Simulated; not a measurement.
# Au2EuSi2, LDA with spin-orbit coupling: a self-consistent calculation at fixed positions

Program: an electronic-structure code (development build), plane waves with its own PAW datasets. The cell matches entry 1510396 of the Crystallography Open Database, at 0.984 times its volume per atom.

## Input

Lengths are in Å, energies in eV and positions fractional. Keys for the starting density, mixing and convergence are left out.

```yaml
crystal:
  lattice:
    - [-2.16402019, 2.16402019, 5.02717006]
    - [2.16402019, -2.16402019, 5.02717006]
    - [2.16402019, 2.16402019, -5.02717006]
  atoms:
    - { symbol: Au, position: [0.75, 0.25, 0.5] }
    - { symbol: Au, position: [0.25, 0.75, 0.5] }
    - { symbol: Eu, position: [0.0, 0.0, 0.0], spin: 7, spin_axis: [0.36769, 0.36769, -0.85417] }
    - { symbol: Si, position: [0.39, 0.39, 0.0] }
    - { symbol: Si, position: [0.61, 0.61, 0.0] }
kpoints:
  mp_grid: { grid: [5, 5, 6], shift: [0.0, 0.0, 0.5] }
magnetization:
  noncollinear: true
  spin_orbit: true
scf:
  occupations: { method: fermi_dirac }
hamiltonian:
  pseudopotentials: { kind: paw_fr }
  xc: lda
basis:
  ecutwfc: 420
```

## Result

- Free energy: -35597.0983 eV per cell, -7119.4197 eV per atom (its zero depends on the PAW datasets)
- Energy extrapolated to zero smearing: -35597.0394 eV per cell
- Valence electrons: 63
- k-points at the start of the run: 45
- Spin: spinor wavefunctions
- Total spin moment of the cell: about (4.7, 4.7, 0.4) μB

Electrons near each atom are the smooth valence density's integral over a sphere (radii in Å: Au 1.40, Eu 1.40, Si 1.40). The spheres may overlap, only waves up to 11 Å⁻¹ are summed, and the values aren't ionic charges. The spin moments are the program's own, under a smooth weight round each atom that overlaps its neighbours', so an atom can show some of a neighbour's spin and they needn't add up to the total.

| Atom | Electrons | Spin moment (x, y, z), μB |
|---|---|---|
| Au 1 | 18.00 | 0.00, 0.00, 0.00 |
| Au 2 | 18.00 | 0.00, 0.00, 0.00 |
| Eu 3 | 14.79 | 4.39, 4.39, 0.37 |
| Si 4 | 3.60 | 0.00, 0.00, 0.00 |
| Si 5 | 3.60 | 0.00, 0.00, 0.00 |

Long-wave Fourier components of the smooth valence density, as its integral over the cell times exp(-iG·r), in electrons:

| h k l | d, Å | Re | Im |
|---|---|---|---|
| 1 1 -1 | 5.027 | -17.2 | 0.00 |
| 0 1 0 | 3.975 | 8.92 | 0.00 |
| 0 1 -1 | 3.975 | 8.92 | 0.00 |
| 1 0 0 | 3.975 | 8.92 | 0.00 |
| 1 0 -1 | 3.975 | 8.92 | 0.00 |
| 0 0 1 | 3.060 | -11.7 | 0.00 |
| 1 -1 0 | 3.060 | -11.7 | 0.00 |
| 2 1 -2 | 2.650 | 9.14 | 0.00 |
| 1 2 -2 | 2.650 | 9.14 | 0.00 |
| 1 2 -1 | 2.650 | 9.14 | 0.00 |
| 2 1 -1 | 2.650 | 9.14 | 0.00 |
| 2 0 -1 | 2.614 | 29.1 | 0.00 |
| 0 2 -1 | 2.614 | 29.1 | 0.00 |
| 1 1 0 | 2.614 | 29.1 | 0.00 |

This state isn't known to be the ground state.
